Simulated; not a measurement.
# Ga3Nb, a composed functional: a self-consistent calculation at fixed positions

Program: an electronic-structure code (development build), plane waves with its own PAW datasets. The cell is strained, with displaced atoms. It was generated, and needn't be a real material.

## Input

Lengths are in Å, energies in eV and positions fractional. Keys for the starting density, mixing and convergence are left out.

```yaml
crystal:
  lattice:
    - [0.006072, 3.77797, 0.107369]
    - [3.75238, 0.006072, -0.088155]
    - [1.980384, 1.768816, -4.234361]
  atoms:
    - { symbol: Ga, position: [0.441366, 0.569562, 0.990083] }
    - { symbol: Ga, position: [0.734215, 0.328047, 0.560324] }
    - { symbol: Ga, position: [0.297036, 0.806771, 0.460188] }
    - { symbol: Nb, position: [0.983002, 0.981775, 0.008116] }
kpoints:
  mp_grid: { grid: [3, 3, 3], shift: [0, 0, 0] }
magnetization:
  spin_polarized: false
scf:
  occupations: { method: cold, width: 0.1132 }
hamiltonian:
  pseudopotentials: { kind: paw }
  xc:
    exchange: hjs_pbesol
    correlation: pbesol
    exx: { coeff: 0.334, omega: 0.236 }
basis:
  ecutwfc: 420
```

## Result

The hybrid ran on the mesh above. Its free energy and density were then corrected to a 5×5×4 mesh, by adding the change that a PBEsol run showed between the two meshes.

- Free energy: -15796.3526 eV per cell, -3949.0882 eV per atom (its zero depends on the PAW datasets)
- Valence electrons: 52
- k-points at the start of the run: 14
- Spin: not polarised

Electrons near each atom are the smooth valence density's integral over a sphere (radii in Å: Ga 1.40, Nb 1.40). The spheres may overlap, only waves up to 11 Å⁻¹ are summed, and the values aren't ionic charges.

| Atom | Electrons |
|---|---|
| Ga 1 | 12.58 |
| Ga 2 | 12.43 |
| Ga 3 | 12.37 |
| Nb 4 | 11.66 |

Long-wave Fourier components of the smooth valence density, as its integral over the cell times exp(-iG·r), in electrons:

| h k l | d, Å | Re | Im |
|---|---|---|---|
| 0 0 1 | 4.235 | -0.37 | 1.49 |
| 1 0 0 | 3.523 | -5.00 | -2.33 |
| 0 1 1 | 3.490 | 5.30 | 0.72 |
| 1 0 1 | 3.375 | -3.30 | -3.23 |
| 0 1 0 | 3.370 | -2.29 | 5.56 |
| 1 1 1 | 2.667 | 0.42 | 10.3 |
| 1 -1 0 | 2.652 | -3.81 | 0.81 |
| 1 -1 -1 | 2.327 | 22.5 | 10.4 |
| 1 0 -1 | 2.326 | 4.88 | -1.88 |
| 0 1 2 | 2.309 | -11.2 | 7.68 |
| 1 1 0 | 2.264 | 25.1 | -7.07 |
| 1 1 2 | 2.250 | 22.6 | -7.12 |
| 0 1 -1 | 2.206 | -5.80 | 5.57 |
| 1 0 2 | 2.201 | 3.73 | -4.97 |

This state isn't known to be the ground state.
